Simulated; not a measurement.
# Mn2Se4Cs4, a composed functional: a self-consistent calculation at fixed positions

Program: an electronic-structure code (development build), plane waves with its own PAW datasets. The cell is strained, with displaced atoms. It was generated, and needn't be a real material.

## Input

Lengths are in Å, energies in eV and positions fractional. Keys for the starting density, mixing and convergence are left out.

```yaml
crystal:
  lattice:
    - [-0.075331, 0.030913, 6.638128]
    - [7.525935, 0.056136, -0.085531]
    - [3.853607, 7.235901, -3.328708]
  atoms:
    - { symbol: Mn, position: [0.247653, 0.014978, 0.004275] }
    - { symbol: Mn, position: [0.746441, 0.000563, 0.999855] }
    - { symbol: Se, position: [0.90856, 0.284354, 0.795018] }
    - { symbol: Se, position: [0.101603, 0.726059, 0.185453] }
    - { symbol: Se, position: [0.589954, 0.106222, 0.181563] }
    - { symbol: Se, position: [0.388767, 0.92852, 0.81094] }
    - { symbol: Cs, position: [0.147173, 0.185874, 0.300804] }
    - { symbol: Cs, position: [0.826771, 0.820598, 0.692974] }
    - { symbol: Cs, position: [0.343896, 0.485801, 0.70065] }
    - { symbol: Cs, position: [0.661998, 0.511211, 0.300502] }
kpoints:
  mp_grid: { grid: [3, 3, 3], shift: [0.5, 0.0, 0.5] }
magnetization:
  spin_polarized: false
scf:
  occupations: { method: gaussian, width: 0.1294 }
  lower_state_search: "off"
hamiltonian:
  pseudopotentials: { kind: paw }
  xc: { exchange: { b88: 0.8, pbe: 0.2 }, correlation: vwn5 }
basis:
  ecutwfc: 420
```

## Result

- Free energy: -52948.1939 eV per cell, -5294.8194 eV per atom (its zero depends on the PAW datasets)
- Energy extrapolated to zero smearing: -52948.1171 eV per cell
- Valence electrons: 130
- k-points at the start of the run: 14
- Spin: not polarised

Electrons near each atom are the smooth valence density's integral over a sphere (radii in Å: Mn 1.40, Se 1.40, Cs 1.40). The spheres may overlap, only waves up to 11 Å⁻¹ are summed, and the values aren't ionic charges.

| Atom | Electrons |
|---|---|
| Mn 1 | 14.32 |
| Mn 2 | 14.19 |
| Se 3 | 15.06 |
| Se 4 | 15.06 |
| Se 5 | 15.07 |
| Se 6 | 15.06 |
| Cs 7 | 6.72 |
| Cs 8 | 6.72 |
| Cs 9 | 6.72 |
| Cs 10 | 6.72 |

Long-wave Fourier components of the smooth valence density, as its integral over the cell times exp(-iG·r), in electrons:

| h k l | d, Å | Re | Im |
|---|---|---|---|
| 0 0 1 | 7.222 | 40.7 | 0.47 |
| 0 1 1 | 6.714 | 40.1 | -0.54 |
| 0 1 0 | 6.632 | 38.9 | -4.15 |
| 1 0 0 | 6.052 | 0.26 | -1.61 |
| 1 0 -1 | 6.009 | -1.40 | -2.64 |
| 1 -1 -1 | 5.034 | 1.77 | -3.14 |
| 1 1 0 | 4.922 | -1.07 | -0.69 |
| 1 -1 -2 | 4.136 | 27.8 | -1.06 |
| 1 -1 0 | 4.125 | -27.6 | -3.64 |
| 1 1 1 | 4.099 | 27.4 | -0.71 |
| 0 1 2 | 4.083 | 28.3 | 1.59 |
| 1 1 -1 | 4.036 | -29.2 | 4.39 |
| 0 1 -1 | 4.028 | 28.5 | -1.48 |
| 1 0 1 | 3.915 | -1.36 | -0.77 |

This state isn't known to be the ground state.
